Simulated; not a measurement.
# Ba3Cr2O8, PBE: a self-consistent calculation at fixed positions

Program: an electronic-structure code (development build), plane waves with its own PAW datasets. The cell matches entry 2002216 of the Crystallography Open Database, at 1.014 times its volume per atom.

## Input

Lengths are in Å, energies in eV and positions fractional. Keys for the starting density, mixing and convergence are left out.

```yaml
crystal:
  lattice:
    - [5.784095, 0.0, 0.0]
    - [-2.892047, 5.009175, 0.0]
    - [-2.892047, 1.669722, 7.162883]
  atoms:
    - { symbol: Ba, position: [0.0, 0.0, 0.0] }
    - { symbol: Ba, position: [0.2053, 0.7947, 0.6159] }
    - { symbol: Ba, position: [0.7947, 0.2053, 0.3841] }
    - { symbol: Cr, position: [0.408, 0.592, 0.224] }
    - { symbol: Cr, position: [0.592, 0.408, 0.776] }
    - { symbol: O, position: [0.327, 0.673, 0.981] }
    - { symbol: O, position: [0.673, 0.327, 0.019] }
    - { symbol: O, position: [0.738, 0.262, 0.694] }
    - { symbol: O, position: [0.738, 0.782, 0.694] }
    - { symbol: O, position: [0.218, 0.262, 0.694] }
    - { symbol: O, position: [0.262, 0.738, 0.306] }
    - { symbol: O, position: [0.782, 0.738, 0.306] }
    - { symbol: O, position: [0.262, 0.218, 0.306] }
kpoints:
  mp_grid: { grid: [4, 4, 3], shift: [0.5, 0.5, 0.5] }
magnetization:
  spin_polarized: false
scf:
  occupations: { method: gaussian, width: 0.0537 }
  lower_state_search: "off"
hamiltonian:
  pseudopotentials: { kind: paw }
  xc: pbe
basis:
  ecutwfc: 420
```

## Result

- Free energy: -29154.7805 eV per cell, -2242.6754 eV per atom (its zero depends on the PAW datasets)
- Energy extrapolated to zero smearing: -29154.7624 eV per cell
- Valence electrons: 106
- k-points at the start of the run: 16
- Spin: not polarised

Electrons near each atom are the smooth valence density's integral over a sphere (radii in Å: Ba 1.40, Cr 1.40, O 0.95). The spheres may overlap, only waves up to 11 Å⁻¹ are summed, and the values aren't ionic charges.

| Atom | Electrons |
|---|---|
| Ba 1 | 7.37 |
| Ba 2 | 7.38 |
| Ba 3 | 7.38 |
| Cr 4 | 14.83 |
| Cr 5 | 14.83 |
| O 6 | 5.61 |
| O 7 | 5.61 |
| O 8 | 5.60 |
| O 9 | 5.60 |
| O 10 | 5.60 |
| O 11 | 5.60 |
| O 12 | 5.60 |
| O 13 | 5.60 |

Long-wave Fourier components of the smooth valence density, as its integral over the cell times exp(-iG·r), in electrons:

| h k l | d, Å | Re | Im |
|---|---|---|---|
| 0 0 1 | 7.163 | -0.30 | 0.00 |
| 0 1 0 | 4.878 | -14.0 | 0.00 |
| 1 0 0 | 4.878 | -14.0 | 0.00 |
| 1 -1 -1 | 4.878 | -14.0 | 0.00 |
| 0 1 1 | 4.540 | 8.97 | 0.00 |
| 1 -1 0 | 4.540 | 8.97 | 0.00 |
| 1 0 -1 | 4.540 | 8.97 | 0.00 |
| 0 1 -1 | 3.664 | -18.4 | 0.00 |
| 1 0 1 | 3.664 | -18.4 | 0.00 |
| 1 -1 -2 | 3.664 | -18.4 | 0.00 |
| 0 0 2 | 3.581 | -26.7 | 0.00 |
| 0 1 2 | 3.262 | 17.8 | 0.00 |
| 1 0 -2 | 3.262 | 17.8 | 0.00 |
| 1 -1 1 | 3.262 | 17.8 | 0.00 |

This state isn't known to be the ground state.
